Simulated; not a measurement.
# C2PtRb2, PBE: a self-consistent calculation at fixed positions

Program: an electronic-structure code (development build), plane waves with its own PAW datasets. The cell is strained, with displaced atoms. It was generated, and needn't be a real material.

## Input

Lengths are in Å, energies in eV and positions fractional. Keys for the starting density, mixing and convergence are left out.

```yaml
crystal:
  lattice:
    - [5.248629, -0.001262, 0.01862]
    - [-2.625407, 4.661443, 0.016737]
    - [0.018119, 0.029268, 5.361317]
  atoms:
    - { symbol: C, position: [0.002093, 0.005399, 0.381187] }
    - { symbol: C, position: [0.000829, 0.998592, 0.628693] }
    - { symbol: Pt, position: [0.008877, 0.009861, 0.995639] }
    - { symbol: Rb, position: [0.331857, 0.668224, 0.272449] }
    - { symbol: Rb, position: [0.660021, 0.326685, 0.719718] }
kpoints:
  mp_grid: { grid: [4, 4, 4], shift: [0.5, 0.5, 0.5] }
magnetization:
  spin_polarized: false
scf:
  occupations: { method: fermi_dirac }
  lower_state_search: "off"
hamiltonian:
  pseudopotentials: { kind: paw }
  xc: pbe
basis:
  ecutwfc: 420
```

## Result

- Free energy: -19559.7951 eV per cell, -3911.9590 eV per atom (its zero depends on the PAW datasets)
- Energy extrapolated to zero smearing: -19559.7951 eV per cell
- Valence electrons: 44
- k-points at the start of the run: 32
- Spin: not polarised

Electrons near each atom are the smooth valence density's integral over a sphere (radii in Å: C 1.06, Pt 1.40, Rb 1.40). The spheres may overlap, only waves up to 11 Å⁻¹ are summed, and the values aren't ionic charges.

| Atom | Electrons |
|---|---|
| C 1 | 4.12 |
| C 2 | 4.19 |
| Pt 3 | 17.20 |
| Rb 4 | 7.48 |
| Rb 5 | 7.48 |

Long-wave Fourier components of the smooth valence density, as its integral over the cell times exp(-iG·r), in electrons:

| h k l | d, Å | Re | Im |
|---|---|---|---|
| 0 0 1 | 5.361 | 8.24 | 0.51 |
| 0 1 0 | 4.661 | 15.1 | -1.09 |
| 1 -1 0 | 4.574 | 14.7 | 0.05 |
| 1 0 0 | 4.572 | 14.6 | -1.03 |
| 0 1 1 | 3.537 | 18.0 | 0.12 |
| 1 0 1 | 3.499 | 0.86 | -0.57 |
| 0 1 -1 | 3.498 | 0.64 | -1.10 |
| 1 -1 1 | 3.481 | 17.8 | 0.83 |
| 1 -1 -1 | 3.479 | 0.77 | -0.28 |
| 1 0 -1 | 3.459 | 17.6 | -1.10 |
| 0 0 2 | 2.680 | 3.13 | 0.23 |
| 1 -2 0 | 2.674 | 20.5 | 0.67 |
| 1 1 0 | 2.673 | 20.5 | -0.92 |
| 2 -1 0 | 2.624 | 20.0 | -0.25 |

This state isn't known to be the ground state.
